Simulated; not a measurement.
# Mg2Ge2Ba, PBE: a self-consistent calculation at fixed positions

Program: an electronic-structure code (development build), plane waves with its own PAW datasets. The cell is strained, with displaced atoms. It was generated, and needn't be a real material.

## Input

Lengths are in Å, energies in eV and positions fractional. Keys for the starting density, mixing and convergence are left out.

```yaml
crystal:
  lattice:
    - [0.001097, 4.524581, 0.020987]
    - [4.638025, 0.001097, 0.018755]
    - [2.296811, 2.237381, -5.769374]
  atoms:
    - { symbol: Mg, position: [0.745508, 0.259769, 0.482708] }
    - { symbol: Mg, position: [0.315987, 0.774345, 0.468262] }
    - { symbol: Ge, position: [0.366491, 0.377796, 0.239358] }
    - { symbol: Ge, position: [0.622994, 0.62166, 0.765077] }
    - { symbol: Ba, position: [0.035966, 0.974184, 0.974763] }
kpoints:
  mp_grid: { grid: [4, 4, 3], shift: [0.5, 0.5, 0.0] }
magnetization:
  spin_polarized: false
scf:
  occupations: { method: fermi_dirac }
  lower_state_search: "off"
hamiltonian:
  pseudopotentials: { kind: paw }
  xc: pbe
basis:
  ecutwfc: 420
```

## Result

- Free energy: -18389.2900 eV per cell, -3677.8580 eV per atom (its zero depends on the PAW datasets)
- Energy extrapolated to zero smearing: -18389.2641 eV per cell
- Valence electrons: 58
- k-points at the start of the run: 24
- Spin: not polarised

Electrons near each atom are the smooth valence density's integral over a sphere (radii in Å: Mg 1.40, Ge 1.40, Ba 1.40). The spheres may overlap, only waves up to 11 Å⁻¹ are summed, and the values aren't ionic charges.

| Atom | Electrons |
|---|---|
| Mg 1 | 9.04 |
| Mg 2 | 9.04 |
| Ge 3 | 12.98 |
| Ge 4 | 12.90 |
| Ba 5 | 7.40 |

Long-wave Fourier components of the smooth valence density, as the integral over the cell of the density times exp(-iG·r), in electrons:

| h k l | d, Å | Re | Im |
|---|---|---|---|
| 0 0 1 | 5.789 | -8.36 | -1.57 |
| 0 1 0 | 4.317 | -10.3 | 0.81 |
| 0 1 1 | 4.293 | -11.9 | 2.00 |
| 1 0 0 | 4.227 | -13.9 | -1.09 |
| 1 0 1 | 4.201 | -9.35 | -0.82 |
| 1 1 1 | 3.239 | 9.79 | 2.87 |
| 1 -1 0 | 3.238 | 9.33 | 0.42 |
| 0 1 -1 | 2.978 | 14.5 | 0.53 |
| 0 1 2 | 2.955 | 14.0 | 1.11 |
| 1 0 -1 | 2.949 | 19.4 | -1.90 |
| 1 0 2 | 2.923 | 12.3 | 0.16 |
| 0 0 2 | 2.894 | -2.66 | 5.73 |
| 1 1 0 | 2.841 | 15.8 | -4.14 |
| 1 -1 -1 | 2.827 | 16.4 | -4.70 |

This state isn't known to be the ground state.
